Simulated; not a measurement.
# Bi2O2Pd2, PBE: a self-consistent calculation at fixed positions

Program: an electronic-structure code (development build), plane waves with its own PAW datasets. The cell is a known structure type with other elements put in, at an estimated volume. It was generated, and needn't be a real material.

## Input

Lengths are in Å, energies in eV and positions fractional. Keys for the starting density, mixing and convergence are left out.

```yaml
crystal:
  lattice:
    - [3.62483673, 0.0, 0.0]
    - [0.0, 3.62483673, 0.0]
    - [0.0, 0.0, 7.49934293]
  atoms:
    - { symbol: Bi, position: [0.0, 0.5, 0.153] }
    - { symbol: Bi, position: [0.5, 0.0, 0.847] }
    - { symbol: O, position: [0.0, 0.0, 0.0] }
    - { symbol: O, position: [0.5, 0.5, 0.0] }
    - { symbol: Pd, position: [0.0, 0.5, 0.65], spin: 1, spin_axis: [-0.14736, 0.81213, -0.56456] }
    - { symbol: Pd, position: [0.5, 0.0, 0.35], spin: 1, spin_axis: [-0.43625, 0.55884, -0.70525] }
kpoints:
  mp_grid: { grid: [5, 5, 3], shift: [0.5, 0.5, 0.5] }
magnetization:
  noncollinear: true
  spin_orbit: false
scf:
  occupations: { method: fermi_dirac }
hamiltonian:
  pseudopotentials: { kind: paw }
  xc: pbe
basis:
  ecutwfc: 420
```

## Result

- Free energy: -39868.3327 eV per cell, -6644.7221 eV per atom (its zero depends on the PAW datasets)
- Energy extrapolated to zero smearing: -39868.2617 eV per cell
- Valence electrons: 78
- k-points at the start of the run: 12
- Spin: spinor wavefunctions, with every site's spin moment under 0.01 μB

Electrons near each atom are the smooth valence density's integral over a sphere (radii in Å: Bi 1.40, O 0.95, Pd 1.40). The spheres may overlap, only waves up to 11 Å⁻¹ are summed, and the values aren't ionic charges.

| Atom | Electrons |
|---|---|
| Bi 1 | 13.07 |
| Bi 2 | 13.07 |
| O 3 | 5.86 |
| O 4 | 5.86 |
| Pd 5 | 17.13 |
| Pd 6 | 17.13 |

Long-wave Fourier components of the smooth valence density, as its integral over the cell times exp(-iG·r), in electrons:

| h k l | d, Å | Re | Im |
|---|---|---|---|
| 0 0 1 | 7.499 | 6.86 | 0.00 |
| 0 0 2 | 3.750 | -5.28 | 0.00 |
| 0 1 1 | 3.264 | 0.00 | -6.12 |
| 0 1 -1 | 3.264 | 0.00 | 6.12 |
| 1 0 1 | 3.264 | 0.00 | 6.12 |
| 1 0 -1 | 3.264 | 0.00 | -6.12 |
| 0 1 2 | 2.606 | 0.00 | 32.1 |
| 0 1 -2 | 2.606 | 0.00 | -32.1 |
| 1 0 2 | 2.606 | 0.00 | -32.1 |
| 1 0 -2 | 2.606 | 0.00 | 32.1 |
| 1 1 0 | 2.563 | -25.3 | 0.00 |
| 1 -1 0 | 2.563 | -25.3 | 0.00 |
| 0 0 3 | 2.500 | 14.4 | 0.00 |
| 1 1 1 | 2.425 | 11.9 | 0.00 |

This state isn't known to be the ground state.
